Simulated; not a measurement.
# SbLa, r2SCAN: a self-consistent calculation at fixed positions

Program: an electronic-structure code (development build), plane waves with its own PAW datasets. The cell is a known structure type with other elements put in, then strained and with its atoms displaced. It was generated, and needn't be a real material.

## Input

Lengths are in Å, energies in eV and positions fractional. Keys for the starting density, mixing and convergence are left out.

```yaml
crystal:
  lattice:
    - [0.013206, 3.223075, 3.264751]
    - [3.180554, 0.027213, 3.250744]
    - [3.192355, 3.22087, 0.015411]
  atoms:
    - { symbol: Sb, position: [0.972046, 0.026148, 0.001485] }
    - { symbol: La, position: [0.487747, 0.495427, 0.52702] }
kpoints:
  mp_grid: { grid: [5, 5, 5], shift: [0.5, 0.0, 0.5] }
magnetization:
  spin_polarized: false
scf:
  occupations: { method: fermi_dirac }
  lower_state_search: "off"
hamiltonian:
  pseudopotentials: { kind: paw }
  xc: r2scan
basis:
  ecutwfc: 500
```

## Result

- Free energy: -12766.7749 eV per cell, -6383.3874 eV per atom (its zero depends on the PAW datasets)
- Energy extrapolated to zero smearing: -12766.7716 eV per cell
- Valence electrons: 26
- k-points at the start of the run: 63
- Spin: not polarised

Electrons near each atom are the smooth valence density's integral over a sphere (radii in Å: Sb 1.40, La 1.40). The spheres may overlap, only waves up to 11 Å⁻¹ are summed, and the values aren't ionic charges.

| Atom | Electrons |
|---|---|
| Sb 1 | 13.34 |
| La 2 | 8.17 |

Long-wave Fourier components of the smooth valence density, as its integral over the cell times exp(-iG·r), in electrons:

| h k l | d, Å | Re | Im |
|---|---|---|---|
| 1 1 1 | 3.731 | 5.13 | 0.37 |
| 1 0 0 | 3.710 | 4.97 | 1.42 |
| 0 0 1 | 3.707 | 5.19 | 0.82 |
| 0 1 0 | 3.689 | 4.97 | -1.88 |
| 1 1 0 | 3.250 | 14.0 | 0.57 |
| 1 0 1 | 3.208 | 13.7 | 1.18 |
| 0 1 1 | 3.180 | 13.5 | -2.23 |
| 2 1 1 | 2.294 | 8.92 | 1.23 |
| 1 2 1 | 2.273 | 8.81 | -1.16 |
| 0 1 -1 | 2.273 | 8.78 | -0.60 |
| 1 0 -1 | 2.272 | 8.71 | 1.77 |
| 1 1 2 | 2.267 | 8.80 | -0.55 |
| 1 -1 0 | 2.250 | 8.37 | 2.31 |
| 2 2 1 | 1.960 | 4.28 | 0.02 |

This state isn't known to be the ground state.
